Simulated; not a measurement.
# Ru2Ti2, r2SCAN: a self-consistent calculation at fixed positions

Program: an electronic-structure code (development build), plane waves with its own PAW datasets. The cell is disordered. It was generated, and needn't be a real material.

## Input

Lengths are in Å, energies in eV and positions fractional. Keys for the starting density, mixing and convergence are left out.

```yaml
crystal:
  lattice:
    - [3.803737, 0.382924, -0.818539]
    - [0.324558, 3.989991, -0.129969]
    - [0.519369, 0.432791, 4.169145]
  atoms:
    - { symbol: Ru, position: [0.408012, 0.987601, 0.774368] }
    - { symbol: Ru, position: [0.968787, 0.571572, 0.837772] }
    - { symbol: Ti, position: [0.377591, 0.524188, 0.392634] }
    - { symbol: Ti, position: [0.941504, 0.106527, 0.280747] }
kpoints:
  mp_grid: { grid: [5, 5, 4], shift: [0.5, 0.0, 0.0] }
magnetization:
  spin_polarized: false
scf:
  occupations: { method: gaussian, width: 0.2836 }
  lower_state_search: "off"
hamiltonian:
  pseudopotentials: { kind: paw }
  xc: r2scan
basis:
  ecutwfc: 500
```

## Result

- Free energy: -16789.8213 eV per cell, -4197.4553 eV per atom (its zero depends on the PAW datasets)
- Energy extrapolated to zero smearing: -16789.7181 eV per cell
- Valence electrons: 56
- k-points at the start of the run: 51
- Spin: not polarised

Electrons near each atom are the smooth valence density's integral over a sphere (radii in Å: Ru 1.40, Ti 1.40). The spheres may overlap, only waves up to 11 Å⁻¹ are summed, and the values aren't ionic charges.

| Atom | Electrons |
|---|---|
| Ru 1 | 15.33 |
| Ru 2 | 15.33 |
| Ti 3 | 11.19 |
| Ti 4 | 11.02 |

Long-wave Fourier components of the smooth valence density, as the integral over the cell of the density times exp(-iG·r), in electrons:

| h k l | d, Å | Re | Im |
|---|---|---|---|
| 0 0 1 | 4.192 | -0.58 | 7.99 |
| 0 1 0 | 3.919 | -0.68 | 1.93 |
| 1 0 0 | 3.827 | 3.55 | -7.06 |
| 1 1 0 | 3.043 | -4.25 | -1.48 |
| 0 1 1 | 3.011 | -6.67 | 3.35 |
| 1 0 -1 | 2.968 | 3.55 | 6.97 |
| 0 1 -1 | 2.735 | 8.70 | 1.20 |
| 1 0 1 | 2.703 | 8.68 | 0.26 |
| 1 -1 0 | 2.509 | -6.56 | 1.58 |
| 1 1 1 | 2.463 | -6.44 | -23.4 |
| 1 1 -1 | 2.462 | -13.3 | 19.1 |
| 1 -1 -1 | 2.280 | -21.4 | 8.65 |
| 0 0 2 | 2.096 | -12.2 | 14.2 |
| 1 -1 1 | 2.045 | 6.40 | -19.7 |

This state isn't known to be the ground state.
